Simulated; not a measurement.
# H2I4Ca2, PBE: a self-consistent calculation at fixed positions

Program: an electronic-structure code (development build), plane waves with its own PAW datasets. The cell is a known structure type with other elements put in, at an estimated volume. It was generated, and needn't be a real material.

## Input

Lengths are in Å, energies in eV and positions fractional. Keys for the starting density, mixing and convergence are left out.

```yaml
crystal:
  lattice:
    - [0.0, 3.941849, 0.0]
    - [7.809103, -1.970925, 0.0]
    - [2.015794, 0.0, -7.348332]
  atoms:
    - { symbol: H, position: [0.00031, 0.00062, 0.7074] }
    - { symbol: H, position: [0.99969, 0.99938, 0.2926] }
    - { symbol: I, position: [0.12782, 0.25564, 0.9322] }
    - { symbol: I, position: [0.87218, 0.74436, 0.0678] }
    - { symbol: I, position: [0.15473, 0.30946, 0.4143] }
    - { symbol: I, position: [0.84527, 0.69054, 0.5857] }
    - { symbol: Ca, position: [0.4977, 0.9954, 0.707] }
    - { symbol: Ca, position: [0.5023, 0.0046, 0.293] }
kpoints:
  mp_grid: { grid: [5, 3, 3], shift: [0.5, 0.0, 0.5] }
magnetization:
  spin_polarized: false
scf:
  occupations: { method: fermi_dirac }
  lower_state_search: "off"
hamiltonian:
  pseudopotentials: { kind: paw }
  xc: pbe
basis:
  ecutwfc: 420
```

## Result

- Free energy: -33720.6066 eV per cell, -4215.0758 eV per atom (its zero depends on the PAW datasets)
- Energy extrapolated to zero smearing: -33720.5218 eV per cell
- Valence electrons: 90
- k-points at the start of the run: 23
- Spin: not polarised

Electrons near each atom are the smooth valence density's integral over a sphere (radii in Å: H 0.66, I 1.40, Ca 1.40). The spheres may overlap, only waves up to 11 Å⁻¹ are summed, and the values aren't ionic charges.

| Atom | Electrons |
|---|---|
| H 1 | 0.64 |
| H 2 | 0.64 |
| I 3 | 15.04 |
| I 4 | 15.04 |
| I 5 | 15.03 |
| I 6 | 15.03 |
| Ca 7 | 8.48 |
| Ca 8 | 8.48 |

Long-wave Fourier components of the smooth valence density, as its integral over the cell times exp(-iG·r), in electrons:

| h k l | d, Å | Re | Im |
|---|---|---|---|
| 0 1 0 | 7.531 | 7.01 | 0.00 |
| 0 0 1 | 7.348 | -3.44 | 0.00 |
| 0 1 1 | 6.133 | 1.04 | 0.00 |
| 0 1 -1 | 4.677 | 5.20 | 0.00 |
| 1 0 0 | 3.813 | 19.1 | 0.00 |
| 1 -1 0 | 3.813 | 19.1 | 0.00 |
| 0 2 1 | 3.782 | -3.66 | 0.00 |
| 0 2 0 | 3.765 | -26.7 | 0.00 |
| 0 1 2 | 3.712 | 20.2 | 0.00 |
| 0 0 2 | 3.674 | 14.2 | 0.00 |
| 1 -1 -1 | 3.482 | 3.59 | 0.00 |
| 1 0 1 | 3.482 | 3.59 | 0.00 |
| 1 0 -1 | 3.296 | 8.55 | 0.00 |
| 1 -1 1 | 3.296 | 8.55 | 0.00 |

This state isn't known to be the ground state.
